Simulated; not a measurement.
# Si8Cu7O10, r2SCAN +U: a self-consistent calculation at fixed positions

Program: an electronic-structure code (development build), plane waves with its own PAW datasets. The cell is a crystal's, with a point defect. It was generated, and needn't be a real material.

## Input

Lengths are in Å, energies in eV and positions fractional. Keys for the starting density, mixing and convergence are left out.

```yaml
crystal:
  lattice:
    - [0.027356, -0.057505, 6.681515]
    - [4.639435, -4.721713, 1.730427]
    - [4.789496, 4.885453, -1.691713]
  atoms:
    - { symbol: Si, position: [0.134631, 0.159419, 0.697093] }
    - { symbol: Si, position: [0.639873, 0.156669, 0.678651] }
    - { symbol: Si, position: [0.202982, 0.334753, 0.188901] }
    - { symbol: Si, position: [0.709296, 0.353222, 0.21594] }
    - { symbol: Si, position: [0.399396, 0.807309, 0.307984] }
    - { symbol: Si, position: [0.912273, 0.797133, 0.302798] }
    - { symbol: Si, position: [0.303717, 0.678251, 0.818805] }
    - { symbol: Si, position: [0.751672, 0.705647, 0.775667] }
    - { symbol: Cu, position: [0.199128, 0.684637, 0.501299] }
    - { symbol: Cu, position: [0.672392, 0.68274, 0.456343] }
    - { symbol: Cu, position: [0.05084, 0.481265, 0.68777] }
    - { symbol: Cu, position: [0.562655, 0.505335, 0.691475] }
    - { symbol: Cu, position: [0.300814, 0.278603, 0.50943] }
    - { symbol: Cu, position: [0.814989, 0.297993, 0.503055] }
    - { symbol: Cu, position: [0.473522, 0.470908, 0.327634] }
    - { symbol: O, position: [0.063148, 0.041311, 0.322933] }
    - { symbol: O, position: [0.559397, 0.077189, 0.307719] }
    - { symbol: O, position: [0.053439, 0.696582, 0.076545] }
    - { symbol: O, position: [0.630953, 0.651641, 0.066908] }
    - { symbol: O, position: [0.396645, 0.928094, 0.652965] }
    - { symbol: O, position: [0.965351, 0.952012, 0.708068] }
    - { symbol: O, position: [0.368839, 0.322469, 0.930913] }
    - { symbol: O, position: [0.921987, 0.329174, 0.940401] }
    - { symbol: O, position: [0.25836, 0.98906, 0.009579] }
    - { symbol: O, position: [0.774115, 0.977282, 0.969391] }
kpoints:
  mp_grid: { grid: [3, 3, 3], shift: [0.5, 0.0, 0.0] }
magnetization:
  spin_polarized: false
scf:
  occupations: { method: fermi_dirac }
  lower_state_search: "off"
hamiltonian:
  pseudopotentials: { kind: paw }
  xc: r2scan
  hubbard:
    projectors: all-electron-ortho-atomic
    sites: [{ species: Cu, l: d, u_eff: 2.73 }]
basis:
  ecutwfc: 500
```

## Result

- Free energy: -57178.7516 eV per cell, -2287.1501 eV per atom (its zero depends on the PAW datasets)
- Energy extrapolated to zero smearing: -57178.6085 eV per cell
- Valence electrons: 225
- k-points at the start of the run: 14
- Spin: not polarised

Electrons near each atom are the smooth valence density's integral over a sphere (radii in Å: Si 1.40, Cu 1.40, O 0.95). The spheres may overlap, only waves up to 11 Å⁻¹ are summed, and the values aren't ionic charges.

| Atom | Electrons |
|---|---|
| Si 1 | 3.52 |
| Si 2 | 3.07 |
| Si 3 | 2.97 |
| Si 4 | 3.88 |
| Si 5 | 3.70 |
| Si 6 | 3.28 |
| Si 7 | 3.16 |
| Si 8 | 3.39 |
| Cu 9 | 19.10 |
| Cu 10 | 19.45 |
| Cu 11 | 19.01 |
| Cu 12 | 19.30 |
| Cu 13 | 19.02 |
| Cu 14 | 19.29 |
| Cu 15 | 19.62 |
| O 16 | 5.47 |
| O 17 | 5.43 |
| O 18 | 5.46 |
| O 19 | 5.45 |
| O 20 | 5.52 |
| O 21 | 5.51 |
| O 22 | 5.42 |
| O 23 | 5.41 |
| O 24 | 5.39 |
| O 25 | 5.37 |

Eigenvalues of the Hubbard occupation matrices (for one spin):

- Cu 9 3d: 0.95 0.97 0.98 0.99 0.99
- Cu 10 3d: 0.95 0.97 0.98 0.98 0.99
- Cu 11 3d: 0.95 0.97 0.98 0.99 0.99
- Cu 12 3d: 0.94 0.97 0.98 0.98 0.99
- Cu 13 3d: 0.95 0.97 0.98 0.99 0.99
- Cu 14 3d: 0.95 0.97 0.98 0.99 0.99
- Cu 15 3d: 0.95 0.97 0.98 0.98 0.99

Long-wave Fourier components of the smooth valence density, as its integral over the cell times exp(-iG·r), in electrons:

| h k l | d, Å | Re | Im |
|---|---|---|---|
| 0 0 1 | 6.835 | -70.5 | 14.0 |
| 0 1 0 | 6.603 | -54.2 | -4.31 |
| 1 0 0 | 6.274 | -14.7 | -4.91 |
| 1 0 -1 | 5.269 | 9.17 | -13.3 |
| 1 1 0 | 5.254 | 15.3 | -5.23 |
| 0 1 -1 | 4.787 | 28.3 | 17.7 |
| 0 1 1 | 4.712 | 37.5 | -7.68 |
| 1 1 -1 | 4.655 | -15.9 | 15.6 |
| 1 0 1 | 4.167 | 13.8 | 21.8 |
| 1 -1 0 | 4.067 | 20.6 | -1.43 |
| 1 1 1 | 3.804 | -4.32 | -6.52 |
| 1 -1 -1 | 3.733 | 2.52 | 12.9 |
| 0 0 2 | 3.418 | 29.9 | -2.48 |
| 1 0 -2 | 3.344 | 15.8 | 12.9 |

This state isn't known to be the ground state.
